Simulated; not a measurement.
# Sr2Ag2Pd2, r2SCAN +U: a self-consistent calculation at fixed positions

Program: an electronic-structure code (development build), plane waves with its own PAW datasets. The cell is a known structure type with other elements put in, at an estimated volume. It was generated, and needn't be a real material.

## Input

Lengths are in Å, energies in eV and positions fractional. Keys for the starting density, mixing and convergence are left out.

```yaml
crystal:
  lattice:
    - [4.53478456, 0.0, 0.0]
    - [-2.26739228, 3.92723907, 0.0]
    - [0.0, 0.0, 7.88658215]
  atoms:
    - { symbol: Sr, position: [0.0, 0.0, 0.0] }
    - { symbol: Sr, position: [0.0, 0.0, 0.5] }
    - { symbol: Ag, position: [0.3333, 0.6667, 0.25] }
    - { symbol: Ag, position: [0.6666, 0.3333, 0.75] }
    - { symbol: Pd, position: [0.3333, 0.6667, 0.75] }
    - { symbol: Pd, position: [0.6666, 0.3333, 0.25] }
kpoints:
  mp_grid: { grid: [5, 5, 3], shift: [0.0, 0.0, 0.0] }
magnetization:
  spin_polarized: false
scf:
  occupations: { method: fermi_dirac }
  lower_state_search: "off"
hamiltonian:
  pseudopotentials: { kind: paw }
  xc: r2scan
  hubbard:
    projectors: all-electron-ortho-atomic
    sites: [{ species: Pd, l: d, u_eff: 3.11 }]
basis:
  ecutwfc: 500
```

## Result

- Free energy: -36291.3716 eV per cell, -6048.5619 eV per atom (its zero depends on the PAW datasets)
- Energy extrapolated to zero smearing: -36291.3541 eV per cell
- Valence electrons: 94
- k-points at the start of the run: 18
- Spin: not polarised

Electrons near each atom are the smooth valence density's integral over a sphere (radii in Å: Sr 1.40, Ag 1.40, Pd 1.40). The spheres may overlap, only waves up to 11 Å⁻¹ are summed, and the values aren't ionic charges.

| Atom | Electrons |
|---|---|
| Sr 1 | 8.04 |
| Sr 2 | 8.04 |
| Ag 3 | 18.22 |
| Ag 4 | 18.22 |
| Pd 5 | 17.43 |
| Pd 6 | 17.43 |

Eigenvalues of the Hubbard occupation matrices (for one spin):

- Pd 5 4d: 0.97 0.97 0.98 0.99 0.99
- Pd 6 4d: 0.97 0.97 0.98 0.99 0.99

Long-wave Fourier components of the smooth valence density, as its integral over the cell times exp(-iG·r), in electrons:

| h k l | d, Å | Re | Im |
|---|---|---|---|
| 0 0 2 | 3.943 | -45.6 | 0.00 |
| 0 1 0 | 3.927 | -16.7 | 0.00 |
| 1 0 0 | 3.927 | -16.7 | -0.01 |
| 1 -1 0 | 3.927 | -16.7 | -0.01 |
| 0 1 1 | 3.515 | 1.51 | 0.00 |
| 0 1 -1 | 3.515 | -1.51 | 0.00 |
| 1 0 1 | 3.515 | -1.51 | 0.00 |
| 1 0 -1 | 3.515 | 1.51 | 0.00 |
| 1 -1 1 | 3.515 | 1.51 | 0.00 |
| 1 -1 -1 | 3.515 | -1.51 | 0.00 |
| 0 1 2 | 2.783 | 31.3 | 0.00 |
| 0 1 -2 | 2.783 | 31.3 | 0.00 |
| 1 0 2 | 2.783 | 31.3 | 0.01 |
| 1 0 -2 | 2.783 | 31.3 | 0.01 |

This state isn't known to be the ground state.
